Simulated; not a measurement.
# B4W4Co4, r2SCAN: a self-consistent calculation at fixed positions

Program: an electronic-structure code (development build), plane waves with its own PAW datasets. The cell is strained, with displaced atoms. It was generated, and needn't be a real material.

## Input

Lengths are in Å, energies in eV and positions fractional. Keys for the starting density, mixing and convergence are left out.

```yaml
crystal:
  lattice:
    - [5.815198, 0.008018, -0.005074]
    - [0.00447, 3.249709, -0.003265]
    - [-0.005875, -0.006781, 6.738551]
  atoms:
    - { symbol: B, position: [0.774861, 0.291453, 0.622861] }
    - { symbol: B, position: [0.748508, 0.784501, 0.157481] }
    - { symbol: B, position: [0.2513, 0.2253, 0.880685] }
    - { symbol: B, position: [0.253854, 0.760176, 0.396401] }
    - { symbol: W, position: [0.024246, 0.308522, 0.211428] }
    - { symbol: W, position: [0.471529, 0.744718, 0.684606] }
    - { symbol: W, position: [0.510544, 0.254462, 0.32867] }
    - { symbol: W, position: [0.986397, 0.767413, 0.841391] }
    - { symbol: Co, position: [0.139288, 0.259927, 0.5512] }
    - { symbol: Co, position: [0.34416, 0.776268, 0.040359] }
    - { symbol: Co, position: [0.644249, 0.303453, 0.949262] }
    - { symbol: Co, position: [0.848973, 0.783919, 0.441081] }
kpoints:
  mp_grid: { grid: [3, 6, 3], shift: [0.0, 0.0, 0.0] }
magnetization:
  spin_polarized: false
scf:
  occupations: { method: gaussian, width: 0.0811 }
  lower_state_search: "off"
hamiltonian:
  pseudopotentials: { kind: paw }
  xc: r2scan
basis:
  ecutwfc: 500
```

## Result

- Free energy: -62743.9860 eV per cell, -5228.6655 eV per atom (its zero depends on the PAW datasets)
- Energy extrapolated to zero smearing: -62743.9810 eV per cell
- Valence electrons: 136
- k-points at the start of the run: 28
- Spin: not polarised

Electrons near each atom are the smooth valence density's integral over a sphere (radii in Å: B 1.15, W 1.40, Co 1.39). The spheres may overlap, only waves up to 11 Å⁻¹ are summed, and the values aren't ionic charges.

| Atom | Electrons |
|---|---|
| B 1 | 3.04 |
| B 2 | 3.13 |
| B 3 | 3.28 |
| B 4 | 3.26 |
| W 5 | 12.71 |
| W 6 | 12.62 |
| W 7 | 12.67 |
| W 8 | 12.60 |
| Co 9 | 17.73 |
| Co 10 | 17.62 |
| Co 11 | 17.32 |
| Co 12 | 17.79 |

Long-wave Fourier components of the smooth valence density, as the integral over the cell of the density times exp(-iG·r), in electrons:

| h k l | d, Å | Re | Im |
|---|---|---|---|
| 0 0 1 | 6.739 | -1.10 | -1.05 |
| 1 0 0 | 5.815 | 1.07 | -2.07 |
| 1 0 -1 | 4.406 | -18.6 | 1.19 |
| 1 0 1 | 4.399 | -15.2 | -3.08 |
| 0 0 2 | 3.369 | 22.1 | 7.19 |
| 0 1 0 | 3.250 | -2.44 | 0.82 |
| 0 1 -1 | 2.929 | 3.19 | 3.88 |
| 0 1 1 | 2.925 | -9.46 | 3.28 |
| 1 0 -2 | 2.917 | 19.6 | -2.07 |
| 1 0 2 | 2.913 | -21.6 | 0.02 |
| 2 0 0 | 2.908 | 8.11 | 0.07 |
| 1 1 0 | 2.840 | 1.17 | -2.19 |
| 1 -1 0 | 2.833 | 0.94 | -1.93 |
| 2 0 -1 | 2.671 | -10.2 | -0.69 |

This state isn't known to be the ground state. Spin polarisation was switched off, and a magnetic state may lie much lower.
